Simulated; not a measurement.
# Sc2CuBrO2, PBE with spin-orbit coupling: a self-consistent calculation at fixed positions

Program: an electronic-structure code (development build), plane waves with its own PAW datasets. The cell is a known structure type with other elements put in, at an estimated volume. It was generated, and needn't be a real material.

## Input

Lengths are in Å, energies in eV and positions fractional. Keys for the starting density, mixing and convergence are left out.

```yaml
crystal:
  lattice:
    - [1.84607272, 3.19748961, 0.0]
    - [-1.84607272, 3.19748961, 0.0]
    - [-1.84607272, 1.06582658, 8.72096217]
  atoms:
    - { symbol: Sc, position: [0.7467, 0.5066, 0.2401] }
    - { symbol: Sc, position: [0.2533, 0.4934, 0.7599] }
    - { symbol: Cu, position: [0.5, 0.0, 0.5], spin: 1, spin_axis: [-0.20563, 0.11872, 0.9714] }
    - { symbol: Br, position: [0.0, 0.0, 0.0] }
    - { symbol: O, position: [0.436, 0.128, 0.308] }
    - { symbol: O, position: [0.564, 0.872, 0.692] }
kpoints:
  mp_grid: { grid: [6, 6, 2], shift: [0.0, 0.5, 0.0] }
magnetization:
  noncollinear: true
  spin_orbit: true
scf:
  occupations: { method: fermi_dirac }
hamiltonian:
  pseudopotentials: { kind: paw_fr }
  xc: pbe
basis:
  ecutwfc: 420
```

## Result

- Free energy: -14820.6008 eV per cell, -2470.1001 eV per atom (its zero depends on the PAW datasets)
- Energy extrapolated to zero smearing: -14820.5231 eV per cell
- Valence electrons: 60
- k-points at the start of the run: 24
- Spin: spinor wavefunctions, with every site's spin moment under 0.01 μB

Electrons near each atom are the smooth valence density's integral over a sphere (radii in Å: Sc 1.40, Cu 1.40, Br 1.40, O 0.95). The spheres may overlap, only waves up to 11 Å⁻¹ are summed, and the values aren't ionic charges.

| Atom | Electrons |
|---|---|
| Sc 1 | 9.59 |
| Sc 2 | 9.59 |
| Cu 3 | 20.01 |
| Br 4 | 6.21 |
| O 5 | 5.80 |
| O 6 | 5.80 |

Long-wave Fourier components of the smooth valence density, as its integral over the cell times exp(-iG·r), in electrons:

| h k l | d, Å | Re | Im |
|---|---|---|---|
| 0 0 1 | 8.721 | -15.0 | 0.00 |
| 0 0 2 | 4.361 | -2.72 | 0.00 |
| 0 1 1 | 3.174 | -20.5 | 0.00 |
| 1 0 0 | 3.174 | -20.5 | 0.00 |
| 1 1 0 | 3.174 | -20.5 | 0.00 |
| 0 1 0 | 3.106 | 11.0 | 0.00 |
| 1 0 -1 | 3.106 | 11.0 | 0.00 |
| 1 1 1 | 3.106 | 11.0 | 0.00 |
| 0 0 3 | 2.907 | -6.21 | 0.00 |
| 0 1 2 | 2.873 | 28.6 | 0.00 |
| 1 0 1 | 2.873 | 28.6 | 0.00 |
| 1 1 -1 | 2.873 | 28.6 | 0.00 |
| 0 1 -1 | 2.728 | -8.98 | 0.00 |
| 1 0 -2 | 2.728 | -8.98 | 0.00 |

This state isn't known to be the ground state.
